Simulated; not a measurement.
# GaNb4Se8, PBE: a self-consistent calculation at fixed positions

Program: an electronic-structure code (development build), plane waves with its own PAW datasets. The cell is a known structure type with other elements put in, at an estimated volume. It was generated, and needn't be a real material.

## Input

Lengths are in Å, energies in eV and positions fractional. Keys for the starting density, mixing and convergence are left out.

```yaml
crystal:
  lattice:
    - [0.0, 5.236345, 5.236345]
    - [5.236345, 0.0, 5.236345]
    - [5.236345, 5.236345, 0.0]
  atoms:
    - { symbol: Ga, position: [0.0, 0.0, 0.0] }
    - { symbol: Nb, position: [0.60535, 0.60535, 0.60535] }
    - { symbol: Nb, position: [0.18395, 0.60535, 0.60535] }
    - { symbol: Nb, position: [0.60535, 0.60535, 0.18395] }
    - { symbol: Nb, position: [0.60535, 0.18395, 0.60535] }
    - { symbol: Se, position: [0.36717, 0.36717, 0.36717] }
    - { symbol: Se, position: [0.89849, 0.36717, 0.36717] }
    - { symbol: Se, position: [0.36717, 0.36717, 0.89849] }
    - { symbol: Se, position: [0.36717, 0.89849, 0.36717] }
    - { symbol: Se, position: [0.86705, 0.86705, 0.86705] }
    - { symbol: Se, position: [0.39885, 0.86705, 0.86705] }
    - { symbol: Se, position: [0.86705, 0.86705, 0.39885] }
    - { symbol: Se, position: [0.86705, 0.39885, 0.86705] }
kpoints:
  mp_grid: { grid: [3, 3, 3], shift: [0.0, 0.0, 0.0] }
magnetization:
  spin_polarized: false
scf:
  occupations: { method: fermi_dirac, width: 0.0339 }
  lower_state_search: "off"
hamiltonian:
  pseudopotentials: { kind: paw }
  xc: pbe
total_charge: -2
basis:
  ecutwfc: 420
```

## Result

- Free energy: -65732.6158 eV per cell, -5056.3551 eV per atom (its zero depends on the PAW datasets)
- Energy extrapolated to zero smearing: -65732.5840 eV per cell
- Valence electrons: 195
- k-points at the start of the run: 4
- Spin: not polarised

Electrons near each atom are the smooth valence density's integral over a sphere (radii in Å: Ga 1.40, Nb 1.40, Se 1.40). The spheres may overlap, only waves up to 11 Å⁻¹ are summed, and the values aren't ionic charges.

| Atom | Electrons |
|---|---|
| Ga 1 | 12.24 |
| Nb 2 | 11.54 |
| Nb 3 | 11.54 |
| Nb 4 | 11.54 |
| Nb 5 | 11.54 |
| Se 6 | 15.32 |
| Se 7 | 15.32 |
| Se 8 | 15.32 |
| Se 9 | 15.32 |
| Se 10 | 15.22 |
| Se 11 | 15.22 |
| Se 12 | 15.22 |
| Se 13 | 15.22 |

Long-wave Fourier components of the smooth valence density, as its integral over the cell times exp(-iG·r), in electrons:

| h k l | d, Å | Re | Im |
|---|---|---|---|
| 0 0 1 | 6.046 | -9.87 | 10.0 |
| 0 1 0 | 6.046 | -9.87 | 10.0 |
| 1 0 0 | 6.046 | -9.87 | 10.0 |
| 1 1 1 | 6.046 | -9.87 | -10.0 |
| 0 1 1 | 5.236 | 10.3 | 0.00 |
| 1 0 1 | 5.236 | 10.3 | 0.00 |
| 1 1 0 | 5.236 | 10.3 | 0.00 |
| 0 1 -1 | 3.703 | 12.9 | 0.00 |
| 1 0 -1 | 3.703 | 12.9 | 0.00 |
| 1 1 2 | 3.703 | 12.9 | 0.00 |
| 1 2 1 | 3.703 | 12.9 | 0.00 |
| 1 -1 0 | 3.703 | 12.9 | 0.00 |
| 2 1 1 | 3.703 | 12.9 | 0.00 |
| 0 1 2 | 3.158 | 16.4 | 9.93 |

This state isn't known to be the ground state.
